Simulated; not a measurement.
# Cl4Re, r2SCAN: a self-consistent calculation at fixed positions

Program: an electronic-structure code (development build), plane waves with its own PAW datasets. The cell is a known structure type with other elements put in, at an estimated volume. It was generated, and needn't be a real material.

## Input

Lengths are in Å, energies in eV and positions fractional. Keys for the starting density, mixing and convergence are left out.

```yaml
crystal:
  lattice:
    - [3.927593, 4.124245, 0.0]
    - [3.927593, -4.124245, 0.0]
    - [0.0, 0.0, -3.526859]
  atoms:
    - { symbol: Cl, position: [0.1894, 0.8106, 0.5] }
    - { symbol: Cl, position: [0.8106, 0.1894, 0.5] }
    - { symbol: Re, position: [0.0, 0.0, 0.0] }
    - { symbol: Cl, position: [0.2852, 0.2852, 0.0] }
    - { symbol: Cl, position: [0.7148, 0.7148, 0.0] }
kpoints:
  mp_grid: { grid: [3, 3, 5], shift: [0.5, 0.5, 0.0] }
magnetization:
  spin_polarized: false
scf:
  occupations: { method: fermi_dirac }
  lower_state_search: "off"
hamiltonian:
  pseudopotentials: { kind: paw }
  xc: r2scan
basis:
  ecutwfc: 500
```

## Result

- Free energy: -15218.1801 eV per cell, -3043.6360 eV per atom (its zero depends on the PAW datasets)
- Energy extrapolated to zero smearing: -15218.0927 eV per cell
- Valence electrons: 43
- k-points at the start of the run: 12
- Spin: not polarised

Electrons near each atom are the smooth valence density's integral over a sphere (radii in Å: Cl 1.28, Re 1.40). The spheres may overlap, only waves up to 11 Å⁻¹ are summed, and the values aren't ionic charges.

| Atom | Electrons |
|---|---|
| Cl 1 | 6.35 |
| Cl 2 | 6.35 |
| Re 3 | 13.86 |
| Cl 4 | 6.28 |
| Cl 5 | 6.28 |

Long-wave Fourier components of the smooth valence density, as its integral over the cell times exp(-iG·r), in electrons:

| h k l | d, Å | Re | Im |
|---|---|---|---|
| 0 1 0 | 5.688 | 14.0 | 0.00 |
| 1 0 0 | 5.688 | 14.0 | 0.00 |
| 1 -1 0 | 4.124 | 13.2 | 0.00 |
| 1 1 0 | 3.928 | 10.9 | 0.00 |
| 0 0 1 | 3.527 | 9.36 | 0.00 |
| 0 1 1 | 2.998 | 4.07 | 0.00 |
| 0 1 -1 | 2.998 | 4.07 | 0.00 |
| 1 0 1 | 2.998 | 4.07 | 0.00 |
| 1 0 -1 | 2.998 | 4.07 | 0.00 |
| 0 2 0 | 2.844 | -2.68 | 0.00 |
| 2 0 0 | 2.844 | -2.68 | 0.00 |
| 1 -1 1 | 2.680 | 17.1 | 0.00 |
| 1 -1 -1 | 2.680 | 17.1 | 0.00 |
| 1 1 1 | 2.624 | -3.69 | 0.00 |

This state isn't known to be the ground state.
